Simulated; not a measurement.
# Cl4Be2, r2SCAN: a self-consistent calculation at fixed positions

Program: an electronic-structure code (development build), plane waves with its own PAW datasets. The cell is strained, with displaced atoms. It was generated, and needn't be a real material.

## Input

Lengths are in Å, energies in eV and positions fractional. Keys for the starting density, mixing and convergence are left out.

```yaml
crystal:
  lattice:
    - [-0.118301, 0.031927, 5.273731]
    - [5.323743, 0.053332, -0.119614]
    - [2.770505, 4.893891, -2.666722]
  atoms:
    - { symbol: Cl, position: [0.142549, 0.079944, 0.232363] }
    - { symbol: Cl, position: [0.907853, 0.926618, 0.75123] }
    - { symbol: Cl, position: [0.413721, 0.323668, 0.799908] }
    - { symbol: Cl, position: [0.600484, 0.669117, 0.21181] }
    - { symbol: Be, position: [0.258826, 0.986448, 0.007661] }
    - { symbol: Be, position: [0.712801, 0.022643, 0.958617] }
kpoints:
  mp_grid: { grid: [4, 4, 4], shift: [0.0, 0.0, 0.0] }
magnetization:
  spin_polarized: false
scf:
  occupations: { method: fermi_dirac }
  lower_state_search: "off"
hamiltonian:
  pseudopotentials: { kind: paw }
  xc: r2scan
basis:
  ecutwfc: 500
```

## Result

- Free energy: -4530.1951 eV per cell, -755.0325 eV per atom (its zero depends on the PAW datasets)
- Energy extrapolated to zero smearing: -4530.1951 eV per cell
- Valence electrons: 32
- k-points at the start of the run: 36
- Spin: not polarised

Electrons near each atom are the smooth valence density's integral over a sphere (radii in Å: Cl 1.28, Be 1.31). The spheres may overlap, only waves up to 11 Å⁻¹ are summed, and the values aren't ionic charges.

| Atom | Electrons |
|---|---|
| Cl 1 | 6.29 |
| Cl 2 | 6.30 |
| Cl 3 | 6.38 |
| Cl 4 | 6.32 |
| Be 5 | 2.72 |
| Be 6 | 2.37 |

Long-wave Fourier components of the smooth valence density, as the integral over the cell of the density times exp(-iG·r), in electrons:

| h k l | d, Å | Re | Im |
|---|---|---|---|
| 0 0 1 | 4.882 | 5.81 | 0.08 |
| 0 1 1 | 4.712 | 5.41 | -0.10 |
| 1 0 0 | 4.662 | -1.32 | -0.91 |
| 0 1 0 | 4.631 | 6.48 | -0.36 |
| 1 0 -1 | 4.612 | -0.59 | -1.55 |
| 1 -1 -1 | 3.831 | 0.57 | -0.52 |
| 1 1 0 | 3.662 | 2.03 | -0.58 |
| 1 -1 -2 | 3.022 | -13.5 | 1.53 |
| 1 -1 0 | 3.006 | 12.6 | -1.45 |
| 1 1 1 | 2.962 | -13.2 | 1.14 |
| 1 1 -1 | 2.897 | 12.5 | -1.43 |
| 0 1 2 | 2.802 | 0.17 | -0.60 |
| 1 0 1 | 2.785 | -2.29 | 0.20 |
| 1 0 -2 | 2.753 | -1.23 | 1.03 |

This state isn't known to be the ground state.
